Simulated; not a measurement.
# Br6Cr2Rb2, a composed functional: a self-consistent calculation at fixed positions

Program: an electronic-structure code (development build), plane waves with its own PAW datasets. The cell is a known structure type with other elements put in, at an estimated volume. It was generated, and needn't be a real material.

## Input

Lengths are in Å, energies in eV and positions fractional. Keys for the starting density, mixing and convergence are left out.

```yaml
crystal:
  lattice:
    - [3.755612, 6.50491, 0.0]
    - [-3.755612, 6.50491, 0.0]
    - [0.0, 0.0, 6.440172]
  atoms:
    - { symbol: Br, position: [0.1614, 0.6772, 0.2715] }
    - { symbol: Br, position: [0.3228, 0.8386, 0.7715] }
    - { symbol: Br, position: [0.1614, 0.1614, 0.2715] }
    - { symbol: Br, position: [0.8386, 0.3228, 0.7715] }
    - { symbol: Br, position: [0.6772, 0.1614, 0.2715] }
    - { symbol: Br, position: [0.8386, 0.8386, 0.7715] }
    - { symbol: Cr, position: [0.0, 0.0, 0.9954] }
    - { symbol: Cr, position: [0.0, 0.0, 0.4954] }
    - { symbol: Rb, position: [0.3333, 0.3334, 0.75] }
    - { symbol: Rb, position: [0.6666, 0.6667, 0.25] }
kpoints:
  mp_grid: { grid: [3, 3, 3], shift: [0.0, 0.0, 0.5] }
magnetization:
  spin_polarized: false
scf:
  occupations: { method: fermi_dirac }
  lower_state_search: "off"
hamiltonian:
  pseudopotentials: { kind: paw }
  xc: { exchange: { rpbe: 0.57, pbe: 0.43 }, correlation: pbe }
basis:
  ecutwfc: 420
```

## Result

- Free energy: -30031.4076 eV per cell, -3003.1408 eV per atom (its zero depends on the PAW datasets)
- Energy extrapolated to zero smearing: -30031.1381 eV per cell
- Valence electrons: 88
- k-points at the start of the run: 10
- Spin: not polarised

Electrons near each atom are the smooth valence density's integral over a sphere (radii in Å: Br 1.40, Cr 1.40, Rb 1.40). The spheres may overlap, only waves up to 11 Å⁻¹ are summed, and the values aren't ionic charges.

| Atom | Electrons |
|---|---|
| Br 1 | 6.11 |
| Br 2 | 6.11 |
| Br 3 | 6.11 |
| Br 4 | 6.11 |
| Br 5 | 6.11 |
| Br 6 | 6.11 |
| Cr 7 | 13.04 |
| Cr 8 | 13.04 |
| Rb 9 | 7.43 |
| Rb 10 | 7.43 |

Long-wave Fourier components of the smooth valence density, as the integral over the cell of the density times exp(-iG·r), in electrons:

| h k l | d, Å | Re | Im |
|---|---|---|---|
| 0 1 0 | 6.505 | 25.2 | 0.00 |
| 1 0 0 | 6.505 | 25.2 | 0.00 |
| 1 1 0 | 6.505 | 25.2 | 0.00 |
| 0 1 1 | 4.577 | 2.92 | 1.06 |
| 0 1 -1 | 4.577 | -2.92 | 1.07 |
| 1 0 1 | 4.577 | 2.92 | 1.07 |
| 1 0 -1 | 4.577 | -2.92 | 1.06 |
| 1 1 1 | 4.577 | -2.92 | -1.07 |
| 1 1 -1 | 4.577 | 2.92 | -1.07 |
| 1 -1 0 | 3.756 | 23.6 | 0.01 |
| 1 2 0 | 3.756 | 23.6 | 0.00 |
| 2 1 0 | 3.756 | 23.6 | 0.00 |
| 0 2 0 | 3.252 | 5.25 | 0.00 |
| 2 0 0 | 3.252 | 5.25 | 0.00 |

This state isn't known to be the ground state. Spin polarisation was switched off, and a magnetic state may lie much lower.
